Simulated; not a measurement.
# Tl2Se2Co2Ni2S2, r2SCAN: a self-consistent calculation at fixed positions

Program: an electronic-structure code (development build), plane waves with its own PAW datasets. The cell is a stack of two films. It was generated, and needn't be a real material.

## Input

Lengths are in Å, energies in eV and positions fractional. Keys for the starting density, mixing and convergence are left out.

```yaml
crystal:
  lattice:
    - [3.768993, 0.007596, 0.0075]
    - [1.870897, -6.747122, 0.001014]
    - [0.016081, 0.003277, 8.118848]
  atoms:
    - { symbol: Tl, position: [0.448359, 0.106202, 0.407853] }
    - { symbol: Se, position: [0.798054, 0.304435, 0.113163] }
    - { symbol: Se, position: [0.106713, 0.737313, 0.250016] }
    - { symbol: Co, position: [0.225045, 0.489854, 0.057648], spin: 3.0 }
    - { symbol: Co, position: [0.688444, 0.583384, 0.2951], spin: 3.0 }
    - { symbol: Ni, position: [0.758643, 0.366968, 0.84369], spin: 2.0 }
    - { symbol: Ni, position: [0.29636, 0.247189, 0.624432], spin: 2.0 }
    - { symbol: S, position: [0.364989, 0.116772, 0.886584] }
    - { symbol: S, position: [0.698088, 0.482651, 0.563068] }
    - { symbol: Tl, position: [0.056022, 0.771599, 0.702715] }
kpoints:
  mp_grid: { grid: [5, 3, 3], shift: [0.5, 0.5, 0.0] }
magnetization:
  spin_polarized: true
scf:
  occupations: { method: fermi_dirac }
hamiltonian:
  pseudopotentials: { kind: paw }
  xc: r2scan
basis:
  ecutwfc: 500
```

## Result

- Free energy: -57636.6811 eV per cell, -5763.6681 eV per atom (its zero depends on the PAW datasets)
- Energy extrapolated to zero smearing: -57636.5817 eV per cell
- Valence electrons: 140
- k-points at the start of the run: 23
- Spin: collinear
- Total spin moment of the cell: about 0.3 μB

Electrons near each atom are the smooth valence density's integral over a sphere (radii in Å: Tl 1.40, Se 1.40, Co 1.39, Ni 1.38, S 1.32). The spheres may overlap, only waves up to 11 Å⁻¹ are summed, and the values aren't ionic charges. The spin moments are the program's own, from other spheres that don't overlap.

| Atom | Electrons | Spin moment, μB |
|---|---|---|
| Tl 1 | 11.61 | 0.00 |
| Se 2 | 15.37 | 0.01 |
| Se 3 | 15.42 | 0.00 |
| Co 4 | 16.74 | 1.66 |
| Co 5 | 17.03 | -1.49 |
| Ni 6 | 17.65 | -0.19 |
| Ni 7 | 18.14 | 0.46 |
| S 8 | 5.22 | -0.04 |
| S 9 | 5.38 | 0.03 |
| Tl 10 | 11.18 | 0.00 |

Long-wave Fourier components of the smooth valence density, as its integral over the cell times exp(-iG·r), in electrons:

| h k l | d, Å | Re | Im |
|---|---|---|---|
| 0 0 1 | 8.119 | 5.25 | -9.28 |
| 0 1 0 | 6.751 | -37.6 | -21.5 |
| 0 1 -1 | 5.193 | -43.3 | -18.2 |
| 0 1 1 | 5.189 | 2.25 | 3.16 |
| 0 0 2 | 4.059 | -18.5 | -11.4 |
| 1 0 0 | 3.634 | 3.19 | -1.07 |
| 1 1 0 | 3.626 | 1.89 | 2.70 |
| 0 1 -2 | 3.480 | 12.5 | -31.9 |
| 0 1 2 | 3.478 | -5.46 | -17.8 |
| 0 2 0 | 3.375 | -18.7 | 1.55 |
| 1 0 1 | 3.322 | 19.0 | 8.43 |
| 1 1 1 | 3.316 | 20.7 | -4.96 |
| 1 0 -1 | 3.312 | 6.09 | 9.23 |
| 1 1 -1 | 3.307 | 22.6 | 5.39 |

This state isn't known to be the ground state.
